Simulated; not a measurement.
# Co2Cu2Li2O8, LDA: a self-consistent calculation at fixed positions

Program: an electronic-structure code (development build), plane waves with its own PAW datasets. The cell is a known structure type with other elements put in, at an estimated volume. It was generated, and needn't be a real material.

## Input

Lengths are in Å, energies in eV and positions fractional. Keys for the starting density, mixing and convergence are left out.

```yaml
crystal:
  lattice:
    - [0.0, 5.7708152, 0.0]
    - [5.61388098, 0.0, 0.0]
    - [2.80693999, 2.8854076, -4.34549306]
  atoms:
    - { symbol: Co, position: [0.625, 0.375, 0.25], spin: 3.0 }
    - { symbol: Co, position: [0.375, 0.625, 0.75], spin: 3.0 }
    - { symbol: Cu, position: [0.0, 0.0, 0.0], spin: 1.0 }
    - { symbol: Cu, position: [0.5, 0.0, 0.0], spin: 1.0 }
    - { symbol: Li, position: [0.0, 0.0, 0.5] }
    - { symbol: Li, position: [0.0, 0.5, 0.5] }
    - { symbol: O, position: [0.25, 0.25, 0.5] }
    - { symbol: O, position: [0.75, 0.25, 0.5] }
    - { symbol: O, position: [0.75, 0.75, 0.5] }
    - { symbol: O, position: [0.25, 0.75, 0.5] }
    - { symbol: O, position: [0.25, 0.25, 0.0] }
    - { symbol: O, position: [0.25, 0.75, 0.0] }
    - { symbol: O, position: [0.75, 0.25, 0.0] }
    - { symbol: O, position: [0.75, 0.75, 0.0] }
kpoints:
  mp_grid: { grid: [4, 4, 4], shift: [0.0, 0.0, 0.0] }
magnetization:
  spin_polarized: true
scf:
  occupations: { method: fermi_dirac, width: 0.0816 }
hamiltonian:
  pseudopotentials: { kind: paw }
  xc: lda
basis:
  ecutwfc: 420
```

## Result

- Free energy: -28074.0751 eV per cell, -2005.2911 eV per atom (its zero depends on the PAW datasets)
- Energy extrapolated to zero smearing: -28073.9807 eV per cell
- Valence electrons: 126
- k-points at the start of the run: 36 (the crystal's symmetry wasn't imposed)
- Spin: collinear
- Total spin moment of the cell: about 5.4 μB

Electrons near each atom are the smooth valence density's integral over a sphere (radii in Å: Co 1.39, Cu 1.40, Li 1.40, O 0.95). The spheres may overlap, only waves up to 11 Å⁻¹ are summed, and the values aren't ionic charges. The spin moments are the program's own, from other spheres that don't overlap.

| Atom | Electrons | Spin moment, μB |
|---|---|---|
| Co 1 | 17.94 | 1.81 |
| Co 2 | 17.94 | 1.81 |
| Cu 3 | 18.86 | -0.18 |
| Cu 4 | 18.86 | -0.18 |
| Li 5 | 3.56 | 0.01 |
| Li 6 | 3.56 | 0.01 |
| O 7 | 5.53 | 0.25 |
| O 8 | 5.53 | 0.25 |
| O 9 | 5.53 | 0.25 |
| O 10 | 5.53 | 0.25 |
| O 11 | 5.59 | 0.10 |
| O 12 | 5.59 | 0.10 |
| O 13 | 5.59 | 0.10 |
| O 14 | 5.59 | 0.10 |

Long-wave Fourier components of the smooth valence density, as its integral over the cell times exp(-iG·r), in electrons:

| h k l | d, Å | Re | Im |
|---|---|---|---|
| 1 0 0 | 4.808 | -16.0 | 0.00 |
| 1 0 1 | 4.808 | 16.0 | 0.00 |
| 0 1 0 | 4.716 | 12.7 | 0.00 |
| 0 1 1 | 4.716 | 12.7 | 0.00 |
| 0 0 1 | 4.346 | 28.0 | 0.00 |
| 1 1 0 | 2.953 | 24.3 | 0.00 |
| 1 -1 1 | 2.953 | -24.3 | 0.00 |
| 1 1 2 | 2.953 | -24.3 | 0.00 |
| 1 -1 -1 | 2.953 | 24.3 | 0.00 |
| 2 0 1 | 2.885 | 0.53 | 0.00 |
| 0 2 1 | 2.807 | 48.0 | 0.00 |
| 1 0 2 | 2.589 | 19.6 | 0.00 |
| 1 0 -1 | 2.589 | -19.6 | 0.00 |
| 0 1 -1 | 2.574 | 42.8 | 0.00 |

This state isn't known to be the ground state.
